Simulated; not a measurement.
# Ga2B2Br6, r2SCAN: a self-consistent calculation at fixed positions

Program: an electronic-structure code (development build), plane waves with its own PAW datasets. The cell is a known structure type with other elements put in, at an estimated volume. It was generated, and needn't be a real material.

## Input

Lengths are in Å, energies in eV and positions fractional. Keys for the starting density, mixing and convergence are left out.

```yaml
crystal:
  lattice:
    - [3.164282, 5.480689, 0.0]
    - [-3.164282, 5.480689, 0.0]
    - [0.0, -3.653792, 6.553054]
  atoms:
    - { symbol: Ga, position: [0.0, 0.0, 0.0] }
    - { symbol: Ga, position: [0.5, 0.5, 0.5] }
    - { symbol: B, position: [0.25, 0.25, 0.75] }
    - { symbol: B, position: [0.75, 0.75, 0.25] }
    - { symbol: Br, position: [0.55172, 0.94828, 0.75] }
    - { symbol: Br, position: [0.25, 0.55172, 0.75] }
    - { symbol: Br, position: [0.94828, 0.25, 0.75] }
    - { symbol: Br, position: [0.44828, 0.05172, 0.25] }
    - { symbol: Br, position: [0.75, 0.44828, 0.25] }
    - { symbol: Br, position: [0.05172, 0.75, 0.25] }
kpoints:
  mp_grid: { grid: [4, 4, 3], shift: [0.0, 0.0, 0.5] }
magnetization:
  spin_polarized: false
scf:
  occupations: { method: fermi_dirac }
  lower_state_search: "off"
hamiltonian:
  pseudopotentials: { kind: paw }
  xc: r2scan
basis:
  ecutwfc: 500
```

## Result

- Free energy: -24648.9164 eV per cell, -2464.8916 eV per atom (its zero depends on the PAW datasets)
- Energy extrapolated to zero smearing: -24648.8432 eV per cell
- Valence electrons: 74
- k-points at the start of the run: 17
- Spin: not polarised

Electrons near each atom are the smooth valence density's integral over a sphere (radii in Å: Ga 1.40, B 1.15, Br 1.40). The spheres may overlap, only waves up to 11 Å⁻¹ are summed, and the values aren't ionic charges.

| Atom | Electrons |
|---|---|
| Ga 1 | 11.84 |
| Ga 2 | 11.84 |
| B 3 | 3.22 |
| B 4 | 3.22 |
| Br 5 | 6.29 |
| Br 6 | 6.29 |
| Br 7 | 6.29 |
| Br 8 | 6.29 |
| Br 9 | 6.29 |
| Br 10 | 6.29 |

Long-wave Fourier components of the smooth valence density, as its integral over the cell times exp(-iG·r), in electrons:

| h k l | d, Å | Re | Im |
|---|---|---|---|
| 1 1 0 | 4.787 | 14.0 | 0.00 |
| 0 1 -1 | 4.787 | 14.0 | 0.00 |
| 1 0 -1 | 4.787 | 14.0 | 0.00 |
| 0 1 1 | 3.659 | 26.0 | 0.00 |
| 1 0 1 | 3.659 | 26.0 | 0.00 |
| 1 1 -2 | 3.659 | 26.0 | 0.00 |
| 0 0 2 | 3.276 | -3.06 | 0.00 |
| 1 2 -1 | 3.164 | 12.7 | 0.00 |
| 2 1 -1 | 3.164 | 12.7 | 0.00 |
| 1 -1 0 | 3.164 | 12.7 | 0.00 |
| 1 2 0 | 2.849 | -12.9 | 0.00 |
| 1 -1 1 | 2.849 | -12.9 | 0.00 |
| 1 -1 -1 | 2.849 | 12.9 | 0.00 |
| 2 1 0 | 2.849 | 12.9 | 0.00 |

This state isn't known to be the ground state.
